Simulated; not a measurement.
# YSn3, PBE with spin-orbit coupling: a self-consistent calculation at fixed positions

Program: an electronic-structure code (development build), plane waves with its own PAW datasets. The cell is a known structure type with other elements put in, then strained and with its atoms displaced. It was generated, and needn't be a real material.

## Input

Lengths are in Å, energies in eV and positions fractional. Keys for the starting density, mixing and convergence are left out.

```yaml
crystal:
  lattice:
    - [4.460548, 0.115583, -0.08133]
    - [0.115583, 4.672899, -0.06681]
    - [-0.08133, -0.06681, 4.712121]
  atoms:
    - { symbol: "Y", position: [0.040974, 0.938873, 0.964203] }
    - { symbol: Sn, position: [0.032397, 0.504907, 0.56498] }
    - { symbol: Sn, position: [0.4786, 0.024156, 0.481018] }
    - { symbol: Sn, position: [0.531697, 0.43441, 0.950686] }
kpoints:
  mp_grid: { grid: [4, 4, 4], shift: [0.0, 0.0, 0.0] }
magnetization:
  noncollinear: true
  spin_orbit: true
scf:
  occupations: { method: fermi_dirac }
hamiltonian:
  pseudopotentials: { kind: paw_fr }
  xc: pbe
basis:
  ecutwfc: 420
```

## Result

- Free energy: -21928.9463 eV per cell, -5482.2366 eV per atom (its zero depends on the PAW datasets)
- Energy extrapolated to zero smearing: -21928.9131 eV per cell
- Valence electrons: 53
- k-points at the start of the run: 36
- Spin: spinor wavefunctions, with every site's spin moment under 0.01 μB

Electrons near each atom are the smooth valence density's integral over a sphere (radii in Å: Y 1.40, Sn 1.40). The spheres may overlap, only waves up to 11 Å⁻¹ are summed, and the values aren't ionic charges.

| Atom | Electrons |
|---|---|
| Y 1 | 9.01 |
| Sn 2 | 12.41 |
| Sn 3 | 12.33 |
| Sn 4 | 12.37 |

Long-wave Fourier components of the smooth valence density, as its integral over the cell times exp(-iG·r), in electrons:

| h k l | d, Å | Re | Im |
|---|---|---|---|
| 0 0 1 | 4.708 | -2.88 | 8.11 |
| 0 1 0 | 4.667 | -2.91 | -2.72 |
| 1 0 0 | 4.454 | -3.30 | -3.40 |
| 0 1 -1 | 3.361 | -3.35 | 5.69 |
| 1 1 0 | 3.306 | -3.04 | 4.79 |
| 1 0 -1 | 3.293 | -2.44 | -0.12 |
| 0 1 1 | 3.271 | -2.80 | -5.92 |
| 1 0 1 | 3.182 | -1.72 | 5.99 |
| 1 -1 0 | 3.145 | -5.22 | -9.10 |
| 1 1 -1 | 2.764 | 27.2 | -0.95 |
| 1 1 1 | 2.650 | 23.4 | 1.56 |
| 1 -1 -1 | 2.623 | 21.1 | -6.17 |
| 1 -1 1 | 2.608 | 23.3 | -4.99 |
| 0 0 2 | 2.354 | 19.1 | 2.23 |

This state isn't known to be the ground state.
